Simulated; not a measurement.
# S4Sr2, HSE06: a self-consistent calculation at fixed positions

Program: an electronic-structure code (development build), plane waves with its own PAW datasets. The cell is strained, with displaced atoms. It was generated, and needn't be a real material.

## Input

Lengths are in Å, energies in eV and positions fractional. Keys for the starting density, mixing and convergence are left out.

```yaml
crystal:
  lattice:
    - [-2.916826, 3.042049, 3.69456]
    - [2.923948, -2.980887, 3.651313]
    - [2.902949, 2.96701, -3.645613]
  atoms:
    - { symbol: S, position: [0.583855, 0.085563, 0.694152] }
    - { symbol: S, position: [0.145124, 0.392264, 0.483663] }
    - { symbol: S, position: [0.37494, 0.902172, 0.227566] }
    - { symbol: S, position: [0.904364, 0.603202, 0.523792] }
    - { symbol: Sr, position: [0.234803, 0.252967, 0.950158] }
    - { symbol: Sr, position: [0.682945, 0.728497, 0.008531] }
kpoints:
  mp_grid: { grid: [2, 3, 3], shift: [0, 0, 0] }
magnetization:
  spin_polarized: false
scf:
  occupations: { method: fermi_dirac, width: 0.016 }
hamiltonian:
  pseudopotentials: { kind: paw }
  xc: hse06
basis:
  ecutwfc: 420
```

## Result

The hybrid ran on the mesh above. Its free energy and density were then corrected to a 4×4×4 mesh, by adding the change that a PBE run showed between the two meshes.

- Free energy: -10710.8751 eV per cell, -1785.1459 eV per atom (its zero depends on the PAW datasets)
- Valence electrons: 44
- k-points at the start of the run: 10
- Spin: not polarised

Electrons near each atom are the smooth valence density's integral over a sphere (radii in Å: S 1.32, Sr 1.40). The spheres may overlap, only waves up to 11 Å⁻¹ are summed, and the values aren't ionic charges.

| Atom | Electrons |
|---|---|
| S 1 | 5.62 |
| S 2 | 5.76 |
| S 3 | 5.70 |
| S 4 | 5.69 |
| Sr 5 | 8.10 |
| Sr 6 | 8.18 |

Long-wave Fourier components of the smooth valence density, as the integral over the cell of the density times exp(-iG·r), in electrons:

| h k l | d, Å | Re | Im |
|---|---|---|---|
| 1 0 0 | 4.689 | -2.76 | -2.44 |
| 0 1 -1 | 4.614 | -1.41 | 1.66 |
| 0 1 0 | 4.569 | -0.64 | 0.14 |
| 1 0 -1 | 4.560 | -4.08 | -0.55 |
| 1 -1 0 | 4.193 | 3.47 | 1.97 |
| 0 0 1 | 4.173 | 3.83 | 1.65 |
| 1 1 -1 | 3.673 | 3.27 | -3.29 |
| 1 -1 1 | 3.004 | 10.2 | 2.78 |
| 1 -1 -1 | 2.913 | 9.50 | 0.45 |
| 2 0 -1 | 2.776 | -10.7 | -2.88 |
| 1 1 0 | 2.775 | -13.6 | -2.19 |
| 0 2 -1 | 2.749 | -13.5 | 0.67 |
| 1 1 -2 | 2.740 | -10.1 | -0.23 |
| 2 -1 0 | 2.525 | 3.35 | -1.04 |

This state isn't known to be the ground state.
